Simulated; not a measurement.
# ZrSrO3, HSE06: a self-consistent calculation at fixed positions

Program: an electronic-structure code (development build), plane waves with its own PAW datasets. The cell is strained, with displaced atoms. It was generated, and needn't be a real material.

## Input

Lengths are in Å, energies in eV and positions fractional. Keys for the starting density, mixing and convergence are left out.

```yaml
crystal:
  lattice:
    - [4.186092, 0.00692, 0.003505]
    - [0.00692, 4.176877, -0.001784]
    - [0.003505, -0.001784, 4.177552]
  atoms:
    - { symbol: Zr, position: [0.003124, 0.008425, 0.999198] }
    - { symbol: Sr, position: [0.507056, 0.503084, 0.507633] }
    - { symbol: O, position: [0.516121, 0.987348, 0.983106] }
    - { symbol: O, position: [0.986652, 0.506513, 0.978765] }
    - { symbol: O, position: [0.003762, 0.990743, 0.489194] }
kpoints:
  mp_grid: { grid: [3, 3, 3], shift: [0, 0, 0] }
magnetization:
  spin_polarized: false
scf:
  occupations: { method: fermi_dirac, width: 0.0217 }
hamiltonian:
  pseudopotentials: { kind: paw }
  xc: hse06
basis:
  ecutwfc: 420
```

## Result

The hybrid ran on the mesh above. Its free energy and density were then corrected to a 4×4×4 mesh, by adding the change that a PBE run showed between the two meshes.

- Free energy: -9443.6138 eV per cell, -1888.7228 eV per atom (its zero depends on the PAW datasets)
- Valence electrons: 40
- k-points at the start of the run: 14
- Spin: not polarised

Electrons near each atom are the smooth valence density's integral over a sphere (radii in Å: Zr 1.40, Sr 1.40, O 0.95). The spheres may overlap, only waves up to 11 Å⁻¹ are summed, and the values aren't ionic charges.

| Atom | Electrons |
|---|---|
| Zr 1 | 10.41 |
| Sr 2 | 7.93 |
| O 3 | 5.76 |
| O 4 | 5.76 |
| O 5 | 5.76 |

Long-wave Fourier components of the smooth valence density, as its integral over the cell times exp(-iG·r), in electrons:

| h k l | d, Å | Re | Im |
|---|---|---|---|
| 1 0 0 | 4.186 | 6.90 | 1.01 |
| 0 0 1 | 4.178 | 6.82 | 1.27 |
| 0 1 0 | 4.177 | 6.85 | 0.67 |
| 1 1 0 | 2.962 | 5.70 | -0.65 |
| 1 0 1 | 2.959 | 5.59 | 0.25 |
| 0 1 -1 | 2.955 | 5.76 | 0.52 |
| 1 0 -1 | 2.954 | 5.81 | 1.02 |
| 0 1 1 | 2.953 | 5.66 | -0.75 |
| 1 -1 0 | 2.952 | 5.78 | -0.04 |
| 1 1 1 | 2.417 | -10.4 | -1.32 |
| 1 1 -1 | 2.415 | -10.5 | 0.68 |
| 1 -1 1 | 2.413 | -10.4 | -0.22 |
| 1 -1 -1 | 2.409 | -10.3 | 1.75 |
| 2 0 0 | 2.093 | 15.7 | -0.65 |

This state isn't known to be the ground state.
